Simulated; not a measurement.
# Fe3I6, r2SCAN: a self-consistent calculation at fixed positions

Program: an electronic-structure code (development build), plane waves with its own PAW datasets. The cell is a slab in vacuum. It was generated, and needn't be a real material.

## Input

Lengths are in Å, energies in eV and positions fractional. Keys for the starting density, mixing and convergence are left out.

```yaml
crystal:
  lattice:
    - [4.054275, 0.0, 0.0]
    - [1.988489, -3.543738, 0.0]
    - [0.0, 0.0, 32.819649]
  atoms:
    - { symbol: Fe, position: [0.994592, 0.017564, 0.101027], spin: 4.0 }
    - { symbol: Fe, position: [0.00082, 0.99909, 0.316458], spin: -4.0 }
    - { symbol: Fe, position: [0.017994, 0.022272, 0.519113], spin: 4.0 }
    - { symbol: I, position: [0.341414, 0.33647, 0.160013] }
    - { symbol: I, position: [0.341976, 0.325193, 0.364502] }
    - { symbol: I, position: [0.368452, 0.337957, 0.574914] }
    - { symbol: I, position: [0.682319, 0.66376, 0.054932] }
    - { symbol: I, position: [0.652881, 0.684335, 0.262422] }
    - { symbol: I, position: [0.683883, 0.687632, 0.467138] }
kpoints:
  mp_grid: { grid: [5, 5, 1], shift: [0.5, 0.0, 0.0] }
magnetization:
  spin_polarized: true
scf:
  occupations: { method: fermi_dirac, width: 0.0253 }
hamiltonian:
  pseudopotentials: { kind: paw }
  xc: r2scan
basis:
  ecutwfc: 500
```

## Result

- Free energy: -58628.2366 eV per cell, -6514.2485 eV per atom (its zero depends on the PAW datasets)
- Energy extrapolated to zero smearing: -58628.2366 eV per cell
- Valence electrons: 150
- k-points at the start of the run: 13
- Spin: collinear
- Total spin moment of the cell: about 4.0 μB

Electrons near each atom are the smooth valence density's integral over a sphere (radii in Å: Fe 1.40, I 1.40). The spheres may overlap, only waves up to 11 Å⁻¹ are summed, and the values aren't ionic charges. The spin moments are the program's own, from other spheres that don't overlap.

| Atom | Electrons | Spin moment, μB |
|---|---|---|
| Fe 1 | 14.86 | 3.55 |
| Fe 2 | 14.89 | -3.56 |
| Fe 3 | 14.80 | 3.60 |
| I 4 | 15.07 | 0.14 |
| I 5 | 15.13 | -0.11 |
| I 6 | 15.08 | 0.12 |
| I 7 | 15.14 | 0.10 |
| I 8 | 15.10 | -0.13 |
| I 9 | 15.10 | 0.11 |

Long-wave Fourier components of the smooth valence density, as its integral over the cell times exp(-iG·r), in electrons:

| h k l | d, Å | Re | Im |
|---|---|---|---|
| 0 0 1 | 32.820 | -28.6 | -67.5 |
| 0 0 2 | 16.410 | 21.5 | -20.5 |
| 0 0 3 | 10.940 | -11.2 | -6.87 |
| 0 0 4 | 8.205 | -1.99 | -46.0 |
| 0 0 5 | 6.564 | -33.2 | 12.8 |
| 0 0 6 | 5.470 | 1.72 | 1.19 |
| 0 0 7 | 4.689 | -4.04 | -7.79 |
| 0 0 8 | 4.103 | -4.85 | 5.86 |
| 0 0 9 | 3.647 | -11.9 | -19.0 |
| 0 1 0 | 3.544 | 4.29 | -1.83 |
| 1 0 0 | 3.536 | 0.30 | 1.67 |
| 0 1 1 | 3.523 | 1.42 | 5.58 |
| 0 1 -1 | 3.523 | -6.35 | 12.0 |
| 1 0 1 | 3.515 | 5.01 | 7.81 |

This state isn't known to be the ground state.
